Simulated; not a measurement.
# Au2F12Ca, PBE: a self-consistent calculation at fixed positions

Program: an electronic-structure code (development build), plane waves with its own PAW datasets. The cell is strained, with displaced atoms. It was generated, and needn't be a real material.

## Input

Lengths are in Å, energies in eV and positions fractional. Keys for the starting density, mixing and convergence are left out.

```yaml
crystal:
  lattice:
    - [4.92338, -0.023646, -0.048269]
    - [-0.023646, 5.151499, -0.076847]
    - [-0.081054, -0.129043, 8.671088]
  atoms:
    - { symbol: Au, position: [0.02396, 0.518101, 0.268716] }
    - { symbol: Au, position: [0.502113, 0.983477, 0.712107] }
    - { symbol: F, position: [0.247855, 0.767476, 0.280001] }
    - { symbol: F, position: [0.793184, 0.730977, 0.739957] }
    - { symbol: F, position: [0.725852, 0.267069, 0.275253] }
    - { symbol: F, position: [0.272846, 0.278061, 0.718904] }
    - { symbol: F, position: [0.997048, 0.476186, 0.057524] }
    - { symbol: F, position: [0.492089, 0.026806, 0.952407] }
    - { symbol: F, position: [0.004863, 0.5097, 0.511562] }
    - { symbol: F, position: [0.526994, 0.00296, 0.484682] }
    - { symbol: Ca, position: [0.992236, 0.017956, 0.010968] }
    - { symbol: F, position: [0.253185, 0.24857, 0.271623] }
    - { symbol: F, position: [0.250093, 0.743937, 0.740552] }
    - { symbol: F, position: [0.733737, 0.764709, 0.289314] }
    - { symbol: F, position: [0.777565, 0.247424, 0.727688] }
kpoints:
  mp_grid: { grid: [4, 4, 2], shift: [0.0, 0.0, 0.0] }
magnetization:
  spin_polarized: false
scf:
  occupations: { method: fermi_dirac }
  lower_state_search: "off"
hamiltonian:
  pseudopotentials: { kind: paw }
  xc: pbe
basis:
  ecutwfc: 420
```

## Result

- Free energy: -37799.8818 eV per cell, -2519.9921 eV per atom (its zero depends on the PAW datasets)
- Energy extrapolated to zero smearing: -37799.8734 eV per cell
- Valence electrons: 132
- k-points at the start of the run: 20
- Spin: not polarised

Electrons near each atom are the smooth valence density's integral over a sphere (radii in Å: Au 1.40, F 0.96, Ca 1.40). The spheres may overlap, only waves up to 11 Å⁻¹ are summed, and the values aren't ionic charges.

| Atom | Electrons |
|---|---|
| Au 1 | 19.47 |
| Au 2 | 18.74 |
| F 3 | 6.91 |
| F 4 | 6.64 |
| F 5 | 6.67 |
| F 6 | 6.65 |
| F 7 | 6.77 |
| F 8 | 6.66 |
| F 9 | 6.52 |
| F 10 | 6.55 |
| Ca 11 | 8.18 |
| F 12 | 6.76 |
| F 13 | 6.79 |
| F 14 | 6.66 |
| F 15 | 6.67 |

Long-wave Fourier components of the smooth valence density, as its integral over the cell times exp(-iG·r), in electrons:

| h k l | d, Å | Re | Im |
|---|---|---|---|
| 0 0 1 | 8.667 | -6.32 | -1.25 |
| 0 1 0 | 5.150 | 6.08 | 0.61 |
| 1 0 0 | 4.923 | 7.49 | -1.21 |
| 0 1 -1 | 4.487 | 5.90 | -31.4 |
| 0 1 1 | 4.370 | 5.13 | 25.0 |
| 0 0 2 | 4.333 | -45.0 | -1.25 |
| 1 0 -1 | 4.316 | 10.5 | 27.4 |
| 1 0 1 | 4.245 | 6.44 | -28.5 |
| 1 -1 0 | 3.576 | -42.7 | 1.22 |
| 1 1 0 | 3.541 | -41.6 | 4.81 |
| 0 1 -2 | 3.366 | 12.2 | -4.66 |
| 1 1 -1 | 3.318 | 9.61 | -2.76 |
| 1 -1 1 | 3.313 | 9.52 | -0.53 |
| 1 -1 -1 | 3.298 | 10.8 | -0.49 |

This state isn't known to be the ground state.
